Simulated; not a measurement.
# LaO2, r2SCAN: a self-consistent calculation at fixed positions

Program: an electronic-structure code (development build), plane waves with its own PAW datasets. The cell is a known structure type with other elements put in, at an estimated volume, with no exact symmetry. It was generated, and needn't be a real material.

## Input

Lengths are in Å, energies in eV and positions fractional. Keys for the starting density, mixing and convergence are left out.

```yaml
crystal:
  lattice:
    - [-0.01326877, 2.98742159, 2.90097143]
    - [2.92521706, 0.04590166, 2.841801]
    - [2.87669161, 2.87972471, 0.09442711]
  atoms:
    - { symbol: La, position: [0.013667, 0.028926, 0.027162] }
    - { symbol: O, position: [0.310264, 0.160841, 0.301495] }
    - { symbol: O, position: [0.78871, 0.840646, 0.757591] }
kpoints:
  mp_grid: { grid: [5, 5, 6], shift: [0.5, 0.0, 0.0] }
magnetization:
  spin_polarized: false
scf:
  occupations: { method: fermi_dirac }
  lower_state_search: "off"
hamiltonian:
  pseudopotentials: { kind: paw }
  xc: r2scan
basis:
  ecutwfc: 500
```

## Result

- Free energy: -7404.5724 eV per cell, -2468.1908 eV per atom (its zero depends on the PAW datasets)
- Energy extrapolated to zero smearing: -7404.5116 eV per cell
- Valence electrons: 23
- k-points at the start of the run: 76
- Spin: not polarised

Electrons near each atom are the smooth valence density's integral over a sphere (radii in Å: La 1.40, O 0.95). The spheres may overlap, only waves up to 11 Å⁻¹ are summed, and the values aren't ionic charges.

| Atom | Electrons |
|---|---|
| La 1 | 8.26 |
| O 2 | 5.60 |
| O 3 | 5.60 |

Long-wave Fourier components of the smooth valence density, as its integral over the cell times exp(-iG·r), in electrons:

| h k l | d, Å | Re | Im |
|---|---|---|---|
| 1 0 0 | 3.394 | 4.24 | -0.22 |
| 1 1 1 | 3.375 | 1.39 | -0.42 |
| 0 1 0 | 3.301 | 9.80 | -0.88 |
| 0 0 1 | 3.228 | 3.21 | -0.53 |
| 1 0 1 | 2.907 | -3.90 | 3.16 |
| 0 1 1 | 2.907 | -4.35 | 0.20 |
| 1 1 0 | 2.821 | -3.78 | 1.42 |
| 2 1 1 | 2.081 | 5.64 | -5.28 |
| 1 -1 0 | 2.078 | 6.50 | -1.37 |
| 1 2 1 | 2.038 | 4.51 | -2.69 |
| 1 1 2 | 2.034 | 5.88 | -4.68 |
| 1 0 -1 | 2.011 | 7.55 | -0.65 |
| 0 1 -1 | 1.972 | 5.74 | 0.79 |
| 2 0 1 | 1.784 | 1.67 | -1.25 |

This state isn't known to be the ground state.
